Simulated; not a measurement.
# NiSb, PBE: a self-consistent calculation at fixed positions

Program: an electronic-structure code (development build), plane waves with its own PAW datasets. The cell is a known structure type with other elements put in, then strained and with its atoms displaced. It was generated, and needn't be a real material.

## Input

Lengths are in Å, energies in eV and positions fractional. Keys for the starting density, mixing and convergence are left out.

```yaml
crystal:
  lattice:
    - [-0.009273, 2.827576, 2.800436]
    - [2.779794, 0.011197, 2.779965]
    - [2.788315, 2.815625, 0.002677]
  atoms:
    - { symbol: Ni, position: [0.031883, 0.958671, 0.055953] }
    - { symbol: Sb, position: [0.422885, 0.614779, 0.538025] }
kpoints:
  mp_grid: { grid: [6, 6, 6], shift: [0.0, 0.5, 0.5] }
magnetization:
  spin_polarized: false
scf:
  occupations: { method: fermi_dirac }
  lower_state_search: "off"
hamiltonian:
  pseudopotentials: { kind: paw }
  xc: pbe
basis:
  ecutwfc: 420
```

## Result

- Free energy: -12323.7152 eV per cell, -6161.8576 eV per atom (its zero depends on the PAW datasets)
- Energy extrapolated to zero smearing: -12323.6847 eV per cell
- Valence electrons: 33
- k-points at the start of the run: 108
- Spin: not polarised

Electrons near each atom are the smooth valence density's integral over a sphere (radii in Å: Ni 1.38, Sb 1.40). The spheres may overlap, only waves up to 11 Å⁻¹ are summed, and the values aren't ionic charges.

| Atom | Electrons |
|---|---|
| Ni 1 | 17.46 |
| Sb 2 | 13.07 |

Long-wave Fourier components of the smooth valence density, as its integral over the cell times exp(-iG·r), in electrons:

| h k l | d, Å | Re | Im |
|---|---|---|---|
| 1 0 0 | 3.247 | 5.50 | -7.25 |
| 1 1 1 | 3.232 | 5.16 | 0.25 |
| 0 0 1 | 3.228 | 4.12 | -2.64 |
| 0 1 0 | 3.215 | 6.55 | 9.86 |
| 1 0 1 | 2.816 | 19.3 | -4.93 |
| 1 1 0 | 2.789 | 21.1 | -1.15 |
| 0 1 1 | 2.789 | 17.8 | -7.90 |
| 2 1 1 | 1.990 | 15.0 | -4.90 |
| 1 -1 0 | 1.982 | 11.4 | 0.75 |
| 1 1 2 | 1.981 | 12.7 | -10.0 |
| 1 0 -1 | 1.978 | 14.6 | 5.37 |
| 0 1 -1 | 1.973 | 13.6 | 3.30 |
| 1 2 1 | 1.966 | 12.4 | -5.65 |
| 2 0 1 | 1.700 | 3.06 | -9.36 |

This state isn't known to be the ground state.
